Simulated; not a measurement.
# Se8HgMo6Ti, PBE: a self-consistent calculation at fixed positions

Program: an electronic-structure code (development build), plane waves with its own PAW datasets. The cell is a crystal's, with a point defect. It was generated, and needn't be a real material.

## Input

Lengths are in Å, energies in eV and positions fractional. Keys for the starting density, mixing and convergence are left out.

```yaml
crystal:
  lattice:
    - [4.847649, 2.864864, 4.003733]
    - [-4.713189, 2.726844, 3.937685]
    - [-0.052299, -5.552064, 3.943102]
  atoms:
    - { symbol: Se, position: [0.242522, 0.249321, 0.235233] }
    - { symbol: Se, position: [0.762816, 0.756109, 0.752954] }
    - { symbol: Se, position: [0.387693, 0.12611, 0.743345] }
    - { symbol: Se, position: [0.746051, 0.377884, 0.113704] }
    - { symbol: Se, position: [0.122589, 0.752775, 0.38265] }
    - { symbol: Se, position: [0.624994, 0.872541, 0.2604] }
    - { symbol: Se, position: [0.242137, 0.619368, 0.884998] }
    - { symbol: Se, position: [0.859747, 0.26221, 0.619648] }
    - { symbol: Hg, position: [0.996984, 0.004463, 0.994552] }
    - { symbol: Mo, position: [0.234026, 0.416545, 0.563063] }
    - { symbol: Mo, position: [0.562343, 0.229859, 0.410313] }
    - { symbol: Mo, position: [0.41203, 0.567087, 0.22805] }
    - { symbol: Mo, position: [0.777628, 0.588356, 0.433655] }
    - { symbol: Mo, position: [0.42708, 0.764904, 0.584694] }
    - { symbol: Mo, position: [0.589678, 0.432277, 0.780272] }
    - { symbol: Ti, position: [0.416065, 0.921711, 0.986054] }
kpoints:
  mp_grid: { grid: [3, 3, 3], shift: [0.5, 0.0, 0.0] }
magnetization:
  spin_polarized: false
scf:
  occupations: { method: fermi_dirac }
  lower_state_search: "off"
hamiltonian:
  pseudopotentials: { kind: paw }
  xc: pbe
basis:
  ecutwfc: 420
```

## Result

- Free energy: -89807.6805 eV per cell, -5612.9800 eV per atom (its zero depends on the PAW datasets)
- Energy extrapolated to zero smearing: -89807.5745 eV per cell
- Valence electrons: 244
- k-points at the start of the run: 14
- Spin: not polarised

Electrons near each atom are the smooth valence density's integral over a sphere (radii in Å: Se 1.40, Hg 1.40, Mo 1.40, Ti 1.40). The spheres may overlap, only waves up to 11 Å⁻¹ are summed, and the values aren't ionic charges.

| Atom | Electrons |
|---|---|
| Se 1 | 15.29 |
| Se 2 | 15.22 |
| Se 3 | 15.58 |
| Se 4 | 15.17 |
| Se 5 | 15.19 |
| Se 6 | 15.42 |
| Se 7 | 15.22 |
| Se 8 | 15.26 |
| Hg 9 | 18.56 |
| Mo 10 | 12.81 |
| Mo 11 | 12.84 |
| Mo 12 | 12.91 |
| Mo 13 | 12.85 |
| Mo 14 | 12.85 |
| Mo 15 | 12.88 |
| Ti 16 | 11.31 |

Long-wave Fourier components of the smooth valence density, as its integral over the cell times exp(-iG·r), in electrons:

| h k l | d, Å | Re | Im |
|---|---|---|---|
| 1 0 0 | 6.908 | -30.6 | -3.81 |
| 0 0 1 | 6.809 | -10.4 | 1.19 |
| 0 1 0 | 6.718 | -14.4 | 4.75 |
| 1 0 -1 | 4.869 | 9.60 | -4.98 |
| 1 1 0 | 4.855 | 10.1 | -4.55 |
| 1 0 1 | 4.830 | 5.22 | -5.42 |
| 0 1 1 | 4.816 | 21.5 | 2.71 |
| 1 -1 0 | 4.779 | 3.62 | -2.62 |
| 0 1 -1 | 4.749 | 21.5 | 0.94 |
| 1 1 1 | 3.961 | 22.3 | -7.58 |
| 1 1 -1 | 3.945 | 15.7 | -8.74 |
| 1 -1 -1 | 3.940 | 8.08 | 3.89 |
| 1 -1 1 | 3.883 | 14.7 | -2.19 |
| 2 0 0 | 3.454 | -26.6 | 8.20 |

This state isn't known to be the ground state.
